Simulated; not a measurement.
# MgGa15N16, r2SCAN: a self-consistent calculation at fixed positions

Program: an electronic-structure code (development build), plane waves with its own PAW datasets. The cell is a slab in vacuum. It was generated, and needn't be a real material.

## Input

Lengths are in Å, energies in eV and positions fractional. Keys for the starting density, mixing and convergence are left out.

```yaml
crystal:
  lattice:
    - [12.90120044, 0.0, 0.0]
    - [-6.45060022, 11.17276732, 0.0]
    - [0.0, 0.0, 12.0]
  atoms:
    - { symbol: Mg, position: [0.0, 0.0, 0.5] }
    - { symbol: Ga, position: [0.0, 0.25, 0.5] }
    - { symbol: Ga, position: [0.0, 0.5, 0.5] }
    - { symbol: Ga, position: [0.0, 0.75, 0.5] }
    - { symbol: Ga, position: [0.25, 0.0, 0.5] }
    - { symbol: Ga, position: [0.25, 0.25, 0.5] }
    - { symbol: Ga, position: [0.25, 0.5, 0.5] }
    - { symbol: Ga, position: [0.25, 0.75, 0.5] }
    - { symbol: Ga, position: [0.5, 0.0, 0.5] }
    - { symbol: Ga, position: [0.5, 0.25, 0.5] }
    - { symbol: Ga, position: [0.5, 0.5, 0.5] }
    - { symbol: Ga, position: [0.5, 0.75, 0.5] }
    - { symbol: Ga, position: [0.75, 0.0, 0.5] }
    - { symbol: Ga, position: [0.75, 0.25, 0.5] }
    - { symbol: Ga, position: [0.75, 0.5, 0.5] }
    - { symbol: Ga, position: [0.75, 0.75, 0.5] }
    - { symbol: "N", position: [0.083333333, 0.166666667, 0.5], spin: 0.3333 }
    - { symbol: "N", position: [0.083333333, 0.416666667, 0.5] }
    - { symbol: "N", position: [0.083333333, 0.666666667, 0.5] }
    - { symbol: "N", position: [0.083333333, 0.916666667, 0.5], spin: 0.3333 }
    - { symbol: "N", position: [0.333333333, 0.166666667, 0.5] }
    - { symbol: "N", position: [0.333333333, 0.416666667, 0.5] }
    - { symbol: "N", position: [0.333333333, 0.666666667, 0.5] }
    - { symbol: "N", position: [0.333333333, 0.916666667, 0.5] }
    - { symbol: "N", position: [0.583333333, 0.166666667, 0.5] }
    - { symbol: "N", position: [0.583333333, 0.416666667, 0.5] }
    - { symbol: "N", position: [0.583333333, 0.666666667, 0.5] }
    - { symbol: "N", position: [0.583333333, 0.916666667, 0.5] }
    - { symbol: "N", position: [0.833333333, 0.166666667, 0.5] }
    - { symbol: "N", position: [0.833333333, 0.416666667, 0.5] }
    - { symbol: "N", position: [0.833333333, 0.666666667, 0.5] }
    - { symbol: "N", position: [0.833333333, 0.916666667, 0.5], spin: 0.3333 }
kpoints:
  mp_grid: { grid: [2, 2, 1], shift: [0.0, 0.0, 0.0] }
magnetization:
  spin_polarized: true
scf:
  occupations: { method: fermi_dirac }
hamiltonian:
  pseudopotentials: { kind: paw }
  xc: r2scan
basis:
  ecutwfc: 500
```

## Result

- Free energy: -64941.7374 eV per cell, -2029.4293 eV per atom (its zero depends on the PAW datasets)
- Energy extrapolated to zero smearing: -64941.6274 eV per cell
- Valence electrons: 285
- k-points at the start of the run: 2
- Spin: collinear

Electrons near each atom are the smooth valence density's integral over a sphere (radii in Å: Mg 1.40, Ga 1.40, N 1.02). The spheres may overlap, only waves up to 11 Å⁻¹ are summed, and the values aren't ionic charges. The spin moments are the program's own, from other spheres that don't overlap.

| Atom | Electrons | Spin moment, μB |
|---|---|---|
| Mg 1 | 10.25 | 0.00 |
| Ga 2 | 12.89 | 0.00 |
| Ga 3 | 12.88 | 0.00 |
| Ga 4 | 12.89 | 0.00 |
| Ga 5 | 12.89 | 0.00 |
| Ga 6 | 12.89 | 0.00 |
| Ga 7 | 12.88 | 0.00 |
| Ga 8 | 12.88 | 0.00 |
| Ga 9 | 12.88 | 0.00 |
| Ga 10 | 12.88 | 0.00 |
| Ga 11 | 12.88 | 0.00 |
| Ga 12 | 12.88 | 0.00 |
| Ga 13 | 12.89 | 0.00 |
| Ga 14 | 12.88 | 0.00 |
| Ga 15 | 12.88 | 0.00 |
| Ga 16 | 12.89 | 0.00 |
| N 17 | 4.97 | 0.15 |
| N 18 | 5.01 | 0.01 |
| N 19 | 5.01 | 0.01 |
| N 20 | 4.97 | 0.15 |
| N 21 | 5.01 | 0.03 |
| N 22 | 5.01 | 0.01 |
| N 23 | 5.01 | 0.01 |
| N 24 | 5.01 | 0.01 |
| N 25 | 5.01 | 0.01 |
| N 26 | 5.01 | 0.01 |
| N 27 | 5.01 | 0.01 |
| N 28 | 5.01 | 0.01 |
| N 29 | 5.01 | 0.03 |
| N 30 | 5.01 | 0.01 |
| N 31 | 5.01 | 0.03 |
| N 32 | 4.97 | 0.15 |

Long-wave Fourier components of the smooth valence density, as its integral over the cell times exp(-iG·r), in electrons:

| h k l | d, Å | Re | Im |
|---|---|---|---|
| 0 0 1 | 12.000 | -277 | 0.00 |
| 0 1 0 | 11.173 | -2.84 | 0.02 |
| 1 0 0 | 11.173 | -2.84 | -0.02 |
| 1 -1 0 | 11.173 | -2.84 | 0.02 |
| 0 1 1 | 8.177 | 2.74 | -0.01 |
| 0 1 -1 | 8.177 | 2.74 | -0.01 |
| 1 0 1 | 8.177 | 2.74 | 0.01 |
| 1 0 -1 | 8.177 | 2.74 | 0.01 |
| 1 -1 1 | 8.177 | 2.74 | -0.01 |
| 1 -1 -1 | 8.177 | 2.74 | -0.01 |
| 2 -1 0 | 6.451 | -2.68 | 0.00 |
| 1 1 0 | 6.451 | -2.68 | 0.00 |
| 1 -2 0 | 6.451 | -2.68 | 0.00 |
| 0 0 2 | 6.000 | 257 | 0.00 |

This state isn't known to be the ground state.
